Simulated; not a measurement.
# F6K2S2, r2SCAN: a self-consistent calculation at fixed positions

Program: an electronic-structure code (development build), plane waves with its own PAW datasets. The cell is a slab in vacuum. It was generated, and needn't be a real material.

## Input

Lengths are in Å, energies in eV and positions fractional. Keys for the starting density, mixing and convergence are left out.

```yaml
crystal:
  lattice:
    - [5.589942, 0.0, 0.0]
    - [0.092485, 6.848058, 0.0]
    - [0.0, 0.0, 11.453033]
  atoms:
    - { symbol: F, position: [0.03762, 0.368798, 0.125856] }
    - { symbol: F, position: [0.543385, 0.828494, 0.258808] }
    - { symbol: F, position: [0.958799, 0.836176, 0.249052] }
    - { symbol: F, position: [0.462236, 0.377516, 0.127093] }
    - { symbol: K, position: [0.256069, 0.73979, 0.056119] }
    - { symbol: K, position: [0.758543, 0.459457, 0.325495] }
    - { symbol: F, position: [0.233356, 0.277055, 0.293244] }
    - { symbol: F, position: [0.753755, 0.926538, 0.084541] }
    - { symbol: S, position: [0.256414, 0.261959, 0.165848] }
    - { symbol: S, position: [0.746089, 0.940397, 0.218411] }
kpoints:
  mp_grid: { grid: [3, 3, 1], shift: [0.0, 0.5, 0.0] }
magnetization:
  spin_polarized: false
scf:
  occupations: { method: fermi_dirac }
  lower_state_search: "off"
hamiltonian:
  pseudopotentials: { kind: paw }
  xc: r2scan
basis:
  ecutwfc: 500
```

## Result

- Free energy: -9739.6425 eV per cell, -973.9642 eV per atom (its zero depends on the PAW datasets)
- Energy extrapolated to zero smearing: -9739.5406 eV per cell
- Valence electrons: 72
- k-points at the start of the run: 5
- Spin: not polarised

Electrons near each atom are the smooth valence density's integral over a sphere (radii in Å: F 0.96, K 1.40, S 1.32). The spheres may overlap, only waves up to 11 Å⁻¹ are summed, and the values aren't ionic charges.

| Atom | Electrons |
|---|---|
| F 1 | 6.93 |
| F 2 | 6.96 |
| F 3 | 7.00 |
| F 4 | 6.94 |
| K 5 | 7.81 |
| K 6 | 7.81 |
| F 7 | 6.94 |
| F 8 | 6.87 |
| S 9 | 9.34 |
| S 10 | 9.51 |

Long-wave Fourier components of the smooth valence density, as its integral over the cell times exp(-iG·r), in electrons:

| h k l | d, Å | Re | Im |
|---|---|---|---|
| 0 0 1 | 11.453 | 21.3 | -54.2 |
| 0 1 0 | 6.848 | -1.37 | 0.90 |
| 0 1 1 | 5.878 | 0.67 | 3.53 |
| 0 1 -1 | 5.878 | 3.86 | 2.47 |
| 0 0 2 | 5.726 | -20.6 | -19.2 |
| 1 0 0 | 5.589 | 0.62 | 0.46 |
| 1 0 1 | 5.023 | 2.36 | -6.35 |
| 1 0 -1 | 5.023 | -2.72 | -5.12 |
| 0 1 2 | 4.393 | -3.30 | 0.10 |
| 0 1 -2 | 4.393 | -1.07 | 5.15 |
| 1 1 0 | 4.359 | -10.5 | 6.94 |
| 1 -1 0 | 4.302 | 10.5 | 9.11 |
| 1 1 1 | 4.074 | 5.56 | 21.5 |
| 1 1 -1 | 4.074 | -2.53 | -2.12 |

This state isn't known to be the ground state.
